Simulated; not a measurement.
# Li2Rh2Sn8, a composed functional: a self-consistent calculation at fixed positions

Program: an electronic-structure code (development build), plane waves with its own PAW datasets. The cell matches entry 1536690 of the Crystallography Open Database, at 0.986 times its volume per atom.

## Input

Lengths are in Å, energies in eV and positions fractional. Keys for the starting density, mixing and convergence are left out.

```yaml
crystal:
  lattice:
    - [0.0, 6.557018, 0.0]
    - [6.557018, 0.0, 0.0]
    - [3.278509, 3.278509, -5.655879]
  atoms:
    - { symbol: Li, position: [0.0, 0.0, 0.0] }
    - { symbol: Li, position: [0.5, 0.5, 0.0] }
    - { symbol: Rh, position: [0.25, 0.25, 0.5] }
    - { symbol: Rh, position: [0.75, 0.75, 0.5] }
    - { symbol: Sn, position: [0.70492, 0.52566, 0.26942] }
    - { symbol: Sn, position: [0.52566, 0.02566, 0.26942] }
    - { symbol: Sn, position: [0.02566, 0.20492, 0.26942] }
    - { symbol: Sn, position: [0.20492, 0.70492, 0.26942] }
    - { symbol: Sn, position: [0.79508, 0.29508, 0.73058] }
    - { symbol: Sn, position: [0.97434, 0.79508, 0.73058] }
    - { symbol: Sn, position: [0.47434, 0.97434, 0.73058] }
    - { symbol: Sn, position: [0.29508, 0.47434, 0.73058] }
kpoints:
  mp_grid: { grid: [3, 3, 3], shift: [0.0, 0.0, 0.0] }
magnetization:
  spin_polarized: false
scf:
  occupations: { method: fermi_dirac }
  lower_state_search: "off"
hamiltonian:
  pseudopotentials: { kind: paw }
  xc: { exchange: r2scan, correlation: pbesol }
basis:
  ecutwfc: 500
```

## Result

- Free energy: -61643.2678 eV per cell, -5136.9390 eV per atom (its zero depends on the PAW datasets)
- Energy extrapolated to zero smearing: -61643.2317 eV per cell
- Valence electrons: 152
- k-points at the start of the run: 6
- Spin: not polarised

Electrons near each atom are the smooth valence density's integral over a sphere (radii in Å: Li 1.40, Rh 1.40, Sn 1.40). The spheres may overlap, only waves up to 11 Å⁻¹ are summed, and the values aren't ionic charges.

| Atom | Electrons |
|---|---|
| Li 1 | 2.85 |
| Li 2 | 2.85 |
| Rh 3 | 16.40 |
| Rh 4 | 16.40 |
| Sn 5 | 12.28 |
| Sn 6 | 12.28 |
| Sn 7 | 12.28 |
| Sn 8 | 12.28 |
| Sn 9 | 12.28 |
| Sn 10 | 12.28 |
| Sn 11 | 12.28 |
| Sn 12 | 12.28 |

Long-wave Fourier components of the smooth valence density, as its integral over the cell times exp(-iG·r), in electrons:

| h k l | d, Å | Re | Im |
|---|---|---|---|
| 0 0 1 | 5.656 | -36.1 | 0.00 |
| 1 1 1 | 4.636 | 7.81 | 0.00 |
| 1 -1 0 | 4.636 | 7.81 | 0.00 |
| 1 1 0 | 3.586 | -17.9 | 0.00 |
| 1 1 2 | 3.586 | -17.9 | 0.00 |
| 1 -1 1 | 3.586 | -17.9 | 0.00 |
| 1 -1 -1 | 3.586 | -17.9 | 0.00 |
| 0 2 1 | 3.279 | -3.00 | 0.00 |
| 2 0 1 | 3.279 | -3.00 | 0.00 |
| 1 2 1 | 2.839 | 31.5 | 0.00 |
| 1 2 2 | 2.839 | 31.5 | 0.00 |
| 1 -2 0 | 2.839 | -31.5 | 0.00 |
| 1 -2 -1 | 2.839 | -31.5 | 0.00 |
| 2 1 1 | 2.839 | -31.5 | 0.00 |

This state isn't known to be the ground state.
